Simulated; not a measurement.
# BaMg2Li2Si2, a composed functional: a self-consistent calculation at fixed positions

Program: an electronic-structure code (development build), plane waves with its own PAW datasets. The cell is a slab in vacuum. It was generated, and needn't be a real material.

## Input

Lengths are in Å, energies in eV and positions fractional. Keys for the starting density, mixing and convergence are left out.

```yaml
crystal:
  lattice:
    - [4.779089, 0.0, 0.0]
    - [2.097624, 3.959336, 0.0]
    - [0.0, 0.0, 23.40183224]
  atoms:
    - { symbol: Ba, position: [0.693078, 0.744585, 0.63678058] }
    - { symbol: Mg, position: [0.693049, 0.65515, 0.48468599] }
    - { symbol: Mg, position: [0.066311, 0.018801, 0.41387835] }
    - { symbol: Li, position: [0.379632, 0.377248, 0.36321942] }
    - { symbol: Li, position: [0.306675, 0.460405, 0.53579161] }
    - { symbol: Si, position: [0.708307, 0.738758, 0.37339931] }
    - { symbol: Si, position: [0.068068, 0.997469, 0.52833279] }
kpoints:
  mp_grid: { grid: [4, 5, 1], shift: [0.0, 0.5, 0.0] }
magnetization:
  spin_polarized: false
scf:
  occupations: { method: fermi_dirac }
  lower_state_search: "off"
hamiltonian:
  pseudopotentials: { kind: paw }
  xc: { exchange: { rpbe: 0.47, rpw86: 0.53 }, correlation: lyp }
efield:
  axis: 3
  dipole_correction: true
  amplitude: 0.125
basis:
  ecutwfc: 420
```

## Result

- Free energy: -11541.4134 eV per cell, -1648.7733 eV per atom (its zero depends on the PAW datasets)
- Energy extrapolated to zero smearing: -11541.3252 eV per cell
- Valence electrons: 44
- k-points at the start of the run: 11
- Spin: not polarised

Electrons near each atom are the smooth valence density's integral over a sphere (radii in Å: Ba 1.40, Mg 1.40, Li 1.40, Si 1.40). The spheres may overlap, only waves up to 11 Å⁻¹ are summed, and the values aren't ionic charges.

| Atom | Electrons |
|---|---|
| Ba 1 | 7.32 |
| Mg 2 | 8.98 |
| Mg 3 | 8.94 |
| Li 4 | 2.62 |
| Li 5 | 2.94 |
| Si 6 | 3.15 |
| Si 7 | 3.27 |

Long-wave Fourier components of the smooth valence density, as its integral over the cell times exp(-iG·r), in electrons:

| h k l | d, Å | Re | Im |
|---|---|---|---|
| 0 0 1 | 23.402 | -36.2 | -2.42 |
| 0 0 2 | 11.701 | 18.3 | 5.36 |
| 0 0 3 | 7.801 | -1.87 | -7.76 |
| 0 0 4 | 5.851 | -5.13 | 7.82 |
| 0 0 5 | 4.680 | 2.79 | -4.89 |
| 1 0 0 | 4.223 | 1.89 | 7.07 |
| 1 0 1 | 4.156 | -5.82 | -8.74 |
| 1 0 -1 | 4.156 | 1.47 | -2.46 |
| 1 0 2 | 3.972 | 6.66 | 7.84 |
| 1 0 -2 | 3.972 | -2.03 | -2.55 |
| 0 1 0 | 3.959 | 1.64 | 10.9 |
| 1 1 0 | 3.957 | -2.13 | -9.76 |
| 0 1 1 | 3.904 | -4.28 | -11.7 |
| 0 1 -1 | 3.904 | 2.03 | -6.40 |

This state isn't known to be the ground state.
